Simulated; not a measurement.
# Cl6Be2, PBEsol: a self-consistent calculation at fixed positions

Program: an electronic-structure code (development build), plane waves with its own PAW datasets. The cell is a known structure type with other elements put in, at an estimated volume. It was generated, and needn't be a real material.

## Input

Lengths are in Å, energies in eV and positions fractional. Keys for the starting density, mixing and convergence are left out.

```yaml
crystal:
  lattice:
    - [6.852646, 0.0, 0.0]
    - [-3.426323, 5.934566, 0.0]
    - [0.0, 0.0, 3.911819]
  atoms:
    - { symbol: Cl, position: [0.3877, 0.3019, 0.25] }
    - { symbol: Cl, position: [0.0858, 0.3877, 0.75] }
    - { symbol: Cl, position: [0.6981, 0.0858, 0.25] }
    - { symbol: Cl, position: [0.6123, 0.6981, 0.75] }
    - { symbol: Cl, position: [0.9142, 0.6123, 0.25] }
    - { symbol: Cl, position: [0.3019, 0.9142, 0.75] }
    - { symbol: Be, position: [0.3333, 0.6667, 0.25] }
    - { symbol: Be, position: [0.6666, 0.3333, 0.75] }
kpoints:
  mp_grid: { grid: [3, 3, 5], shift: [0.0, 0.0, 0.5] }
magnetization:
  spin_polarized: false
scf:
  occupations: { method: fermi_dirac }
  lower_state_search: "off"
hamiltonian:
  pseudopotentials: { kind: paw }
  xc: pbesol
basis:
  ecutwfc: 420
```

## Result

- Free energy: -6546.2899 eV per cell, -818.2862 eV per atom (its zero depends on the PAW datasets)
- Energy extrapolated to zero smearing: -6546.1215 eV per cell
- Valence electrons: 46
- k-points at the start of the run: 15
- Spin: not polarised

Electrons near each atom are the smooth valence density's integral over a sphere (radii in Å: Cl 1.28, Be 1.31). The spheres may overlap, only waves up to 11 Å⁻¹ are summed, and the values aren't ionic charges.

| Atom | Electrons |
|---|---|
| Cl 1 | 6.05 |
| Cl 2 | 6.05 |
| Cl 3 | 6.05 |
| Cl 4 | 6.05 |
| Cl 5 | 6.05 |
| Cl 6 | 6.05 |
| Be 7 | 1.00 |
| Be 8 | 1.00 |

Long-wave Fourier components of the smooth valence density, as its integral over the cell times exp(-iG·r), in electrons:

| h k l | d, Å | Re | Im |
|---|---|---|---|
| 0 1 0 | 5.935 | -3.78 | 0.00 |
| 1 0 0 | 5.935 | -3.78 | 0.00 |
| 1 -1 0 | 5.935 | -3.78 | 0.00 |
| 1 1 0 | 3.426 | -8.37 | 0.00 |
| 1 -2 0 | 3.426 | -8.37 | 0.00 |
| 2 -1 0 | 3.426 | -8.37 | 0.00 |
| 0 1 1 | 3.266 | -5.64 | 0.00 |
| 0 1 -1 | 3.266 | 5.64 | 0.00 |
| 1 0 1 | 3.266 | 5.64 | 0.00 |
| 1 0 -1 | 3.266 | -5.64 | 0.00 |
| 1 -1 1 | 3.266 | -5.64 | 0.00 |
| 1 -1 -1 | 3.266 | 5.64 | 0.00 |
| 0 2 0 | 2.967 | -1.27 | 0.00 |
| 2 0 0 | 2.967 | -1.27 | 0.00 |

This state isn't known to be the ground state.
